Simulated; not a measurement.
# Nb2Ru2, PBE: a self-consistent calculation at fixed positions

Program: an electronic-structure code (development build), plane waves with its own PAW datasets. The cell is a known structure type with other elements put in, at an estimated volume. It was generated, and needn't be a real material.

## Input

Lengths are in Å, energies in eV and positions fractional. Keys for the starting density, mixing and convergence are left out.

```yaml
crystal:
  lattice:
    - [4.062, 0.0, 0.0]
    - [0.0, 4.062, 0.0]
    - [0.0, 0.0, 3.892539]
  atoms:
    - { symbol: Nb, position: [0.0, 0.5, 0.5] }
    - { symbol: Nb, position: [0.5, 0.0, 0.5] }
    - { symbol: Ru, position: [0.5, 0.5, 0.0] }
    - { symbol: Ru, position: [0.0, 0.0, 0.0] }
kpoints:
  mp_grid: { grid: [5, 5, 5], shift: [0.0, 0.0, 0.5] }
magnetization:
  spin_polarized: false
scf:
  occupations: { method: fermi_dirac }
  lower_state_search: "off"
hamiltonian:
  pseudopotentials: { kind: paw }
  xc: pbe
basis:
  ecutwfc: 420
```

## Result

- Free energy: -20862.3929 eV per cell, -5215.5982 eV per atom (its zero depends on the PAW datasets)
- Energy extrapolated to zero smearing: -20862.3128 eV per cell
- Valence electrons: 58
- k-points at the start of the run: 18
- Spin: not polarised

Electrons near each atom are the smooth valence density's integral over a sphere (radii in Å: Nb 1.40, Ru 1.40). The spheres may overlap, only waves up to 11 Å⁻¹ are summed, and the values aren't ionic charges.

| Atom | Electrons |
|---|---|
| Nb 1 | 11.49 |
| Nb 2 | 11.49 |
| Ru 3 | 15.28 |
| Ru 4 | 15.28 |

Long-wave Fourier components of the smooth valence density, as its integral over the cell times exp(-iG·r), in electrons:

| h k l | d, Å | Re | Im |
|---|---|---|---|
| 0 0 1 | 3.893 | 6.21 | 0.00 |
| 1 1 0 | 2.872 | 5.66 | 0.00 |
| 1 -1 0 | 2.872 | 5.66 | 0.00 |
| 1 1 1 | 2.311 | 23.8 | 0.00 |
| 1 1 -1 | 2.311 | 23.8 | 0.00 |
| 1 -1 1 | 2.311 | 23.8 | 0.00 |
| 1 -1 -1 | 2.311 | 23.8 | 0.00 |
| 0 2 0 | 2.031 | 19.3 | 0.00 |
| 2 0 0 | 2.031 | 19.3 | 0.00 |
| 0 0 2 | 1.946 | 17.9 | 0.00 |
| 0 2 1 | 1.801 | 3.54 | 0.00 |
| 0 2 -1 | 1.801 | 3.54 | 0.00 |
| 2 0 1 | 1.801 | 3.54 | 0.00 |
| 2 0 -1 | 1.801 | 3.54 | 0.00 |

This state isn't known to be the ground state.
